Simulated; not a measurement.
# Fe2Sr2As2, r2SCAN: a self-consistent calculation at fixed positions

Program: an electronic-structure code (development build), plane waves with its own PAW datasets. The cell is a known structure type with other elements put in, at an estimated volume. It was generated, and needn't be a real material.

## Input

Lengths are in Å, energies in eV and positions fractional. Keys for the starting density, mixing and convergence are left out.

```yaml
crystal:
  lattice:
    - [4.336109, 0.0, 0.0]
    - [0.0, 4.336109, 0.0]
    - [0.0, 0.0, 7.290772]
  atoms:
    - { symbol: Fe, position: [0.0, 0.0, 0.0] }
    - { symbol: Fe, position: [0.5, 0.5, 0.0] }
    - { symbol: Sr, position: [0.5, 0.0, 0.76] }
    - { symbol: Sr, position: [0.0, 0.5, 0.24] }
    - { symbol: As, position: [0.5, 0.0, 0.24] }
    - { symbol: As, position: [0.0, 0.5, 0.76] }
kpoints:
  mp_grid: { grid: [4, 4, 3], shift: [0.5, 0.5, 0.5] }
magnetization:
  spin_polarized: false
scf:
  occupations: { method: fermi_dirac }
  lower_state_search: "off"
hamiltonian:
  pseudopotentials: { kind: paw }
  xc: r2scan
basis:
  ecutwfc: 500
```

## Result

- Free energy: -25809.4988 eV per cell, -4301.5831 eV per atom (its zero depends on the PAW datasets)
- Energy extrapolated to zero smearing: -25809.3410 eV per cell
- Valence electrons: 82
- k-points at the start of the run: 6
- Spin: not polarised

Electrons near each atom are the smooth valence density's integral over a sphere (radii in Å: Fe 1.40, Sr 1.40, As 1.40). The spheres may overlap, only waves up to 11 Å⁻¹ are summed, and the values aren't ionic charges.

| Atom | Electrons |
|---|---|
| Fe 1 | 15.49 |
| Fe 2 | 15.49 |
| Sr 3 | 8.24 |
| Sr 4 | 8.24 |
| As 5 | 14.03 |
| As 6 | 14.03 |

Long-wave Fourier components of the smooth valence density, as its integral over the cell times exp(-iG·r), in electrons:

| h k l | d, Å | Re | Im |
|---|---|---|---|
| 0 0 1 | 7.291 | 33.0 | 0.00 |
| 0 1 1 | 3.727 | 0.00 | -11.2 |
| 0 1 -1 | 3.727 | 0.00 | 11.2 |
| 1 0 1 | 3.727 | 0.00 | 11.2 |
| 1 0 -1 | 3.727 | 0.00 | -11.2 |
| 0 0 2 | 3.645 | -8.57 | 0.00 |
| 1 1 0 | 3.066 | -6.70 | 0.00 |
| 1 -1 0 | 3.066 | -6.70 | 0.00 |
| 1 1 1 | 2.826 | 20.4 | 0.00 |
| 1 1 -1 | 2.826 | 20.4 | 0.00 |
| 1 -1 1 | 2.826 | 20.4 | 0.00 |
| 1 -1 -1 | 2.826 | 20.4 | 0.00 |
| 0 1 2 | 2.790 | 0.00 | -1.27 |
| 0 1 -2 | 2.790 | 0.00 | 1.27 |

This state isn't known to be the ground state.
